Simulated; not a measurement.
# WBr6Rb2, PBE: a self-consistent calculation at fixed positions

Program: an electronic-structure code (development build), plane waves with its own PAW datasets. The cell is a known structure type with other elements put in, then strained and with its atoms displaced. It was generated, and needn't be a real material.

## Input

Lengths are in Å, energies in eV and positions fractional. Keys for the starting density, mixing and convergence are left out.

```yaml
crystal:
  lattice:
    - [0.008176, 5.272651, 5.312857]
    - [5.268705, -0.003188, 5.324221]
    - [5.280286, 5.295597, -0.01477]
  atoms:
    - { symbol: W, position: [0.008093, 0.002091, 0.012621] }
    - { symbol: Br, position: [0.752718, 0.245284, 0.230231] }
    - { symbol: Br, position: [0.235234, 0.754301, 0.243254] }
    - { symbol: Br, position: [0.224677, 0.790832, 0.767036] }
    - { symbol: Br, position: [0.753, 0.249123, 0.745732] }
    - { symbol: Br, position: [0.217499, 0.22429, 0.770104] }
    - { symbol: Br, position: [0.748878, 0.768542, 0.247441] }
    - { symbol: Rb, position: [0.244995, 0.252028, 0.235132] }
    - { symbol: Rb, position: [0.749382, 0.746943, 0.743995] }
kpoints:
  mp_grid: { grid: [3, 3, 3], shift: [0.5, 0.0, 0.5] }
magnetization:
  spin_polarized: false
scf:
  occupations: { method: methfessel_paxton, width: 0.1288 }
  lower_state_search: "off"
hamiltonian:
  pseudopotentials: { kind: paw }
  xc: pbe
basis:
  ecutwfc: 420
```

## Result

- Free energy: -33627.1210 eV per cell, -3736.3468 eV per atom (its zero depends on the PAW datasets)
- Energy extrapolated to zero smearing: -33627.1159 eV per cell
- Valence electrons: 74
- k-points at the start of the run: 14
- Spin: not polarised

Electrons near each atom are the smooth valence density's integral over a sphere (radii in Å: W 1.40, Br 1.40, Rb 1.40). The spheres may overlap, only waves up to 11 Å⁻¹ are summed, and the values aren't ionic charges.

| Atom | Electrons |
|---|---|
| W 1 | 12.53 |
| Br 2 | 6.17 |
| Br 3 | 6.17 |
| Br 4 | 6.20 |
| Br 5 | 6.07 |
| Br 6 | 6.27 |
| Br 7 | 6.10 |
| Rb 8 | 7.43 |
| Rb 9 | 7.44 |

Long-wave Fourier components of the smooth valence density, as its integral over the cell times exp(-iG·r), in electrons:

| h k l | d, Å | Re | Im |
|---|---|---|---|
| 0 0 1 | 6.132 | 14.2 | -0.90 |
| 0 1 0 | 6.114 | 14.8 | -0.31 |
| 1 1 1 | 6.109 | 15.5 | -1.40 |
| 1 0 0 | 6.096 | 14.5 | -0.21 |
| 1 1 0 | 5.326 | 8.66 | -2.49 |
| 1 0 1 | 5.286 | 8.21 | -1.95 |
| 0 1 1 | 5.270 | 8.68 | -0.97 |
| 0 1 -1 | 3.761 | 11.5 | -1.26 |
| 1 0 -1 | 3.747 | 11.8 | -2.00 |
| 1 2 1 | 3.745 | 12.1 | 0.33 |
| 2 1 1 | 3.743 | 11.6 | -2.52 |
| 1 1 2 | 3.739 | 11.4 | -0.84 |
| 1 -1 0 | 3.725 | 11.7 | -1.35 |
| 1 1 -1 | 3.212 | 5.80 | -0.33 |

This state isn't known to be the ground state.
